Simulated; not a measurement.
# Be2, r2SCAN: a self-consistent calculation at fixed positions

Program: an electronic-structure code (development build), plane waves with its own PAW datasets. The cell matches entry 9012030 of the Crystallography Open Database, at 1.002 times its volume per atom.

## Input

Lengths are in Å, energies in eV and positions fractional. Keys for the starting density, mixing and convergence are left out.

```yaml
crystal:
  lattice:
    - [2.331661, 0.0, 0.0]
    - [-1.16583, 2.019278, 0.0]
    - [0.0, 0.0, 3.632288]
  atoms:
    - { symbol: Be, position: [0.33333, 0.66667, 0.25] }
    - { symbol: Be, position: [0.66666, 0.33333, 0.75] }
kpoints:
  mp_grid: { grid: [9, 9, 5], shift: [0.0, 0.0, 0.0] }
magnetization:
  spin_polarized: false
scf:
  occupations: { method: tetrahedron }
  lower_state_search: "off"
hamiltonian:
  pseudopotentials: { kind: paw }
  xc: r2scan
basis:
  ecutwfc: 500
```

## Result

- Free energy: -186.6274 eV per cell, -93.3137 eV per atom (its zero depends on the PAW datasets)
- Valence electrons: 4
- k-points at the start of the run: 36
- Spin: not polarised

Electrons near each atom are the smooth valence density's integral over a sphere (radii in Å: Be 1.31). The spheres may overlap, only waves up to 11 Å⁻¹ are summed, and the values aren't ionic charges.

| Atom | Electrons |
|---|---|
| Be 1 | 2.22 |
| Be 2 | 2.22 |

Long-wave Fourier components of the smooth valence density, as its integral over the cell times exp(-iG·r), in electrons:

| h k l | d, Å | Re | Im |
|---|---|---|---|
| 0 1 0 | 2.019 | -0.08 | 0.00 |
| 1 -1 0 | 2.019 | -0.08 | 0.00 |
| 1 0 0 | 2.019 | -0.08 | 0.00 |
| 0 0 2 | 1.816 | 0.10 | 0.00 |
| 0 1 1 | 1.765 | -0.09 | 0.00 |
| 0 1 -1 | 1.765 | 0.09 | 0.00 |
| 1 0 1 | 1.765 | 0.09 | 0.00 |
| 1 0 -1 | 1.765 | -0.09 | 0.00 |
| 1 -1 1 | 1.765 | -0.09 | 0.00 |
| 1 -1 -1 | 1.765 | 0.09 | 0.00 |
| 0 1 2 | 1.350 | -0.04 | 0.00 |
| 0 1 -2 | 1.350 | -0.04 | 0.00 |
| 1 0 2 | 1.350 | -0.04 | 0.00 |
| 1 0 -2 | 1.350 | -0.04 | 0.00 |

This state isn't known to be the ground state.
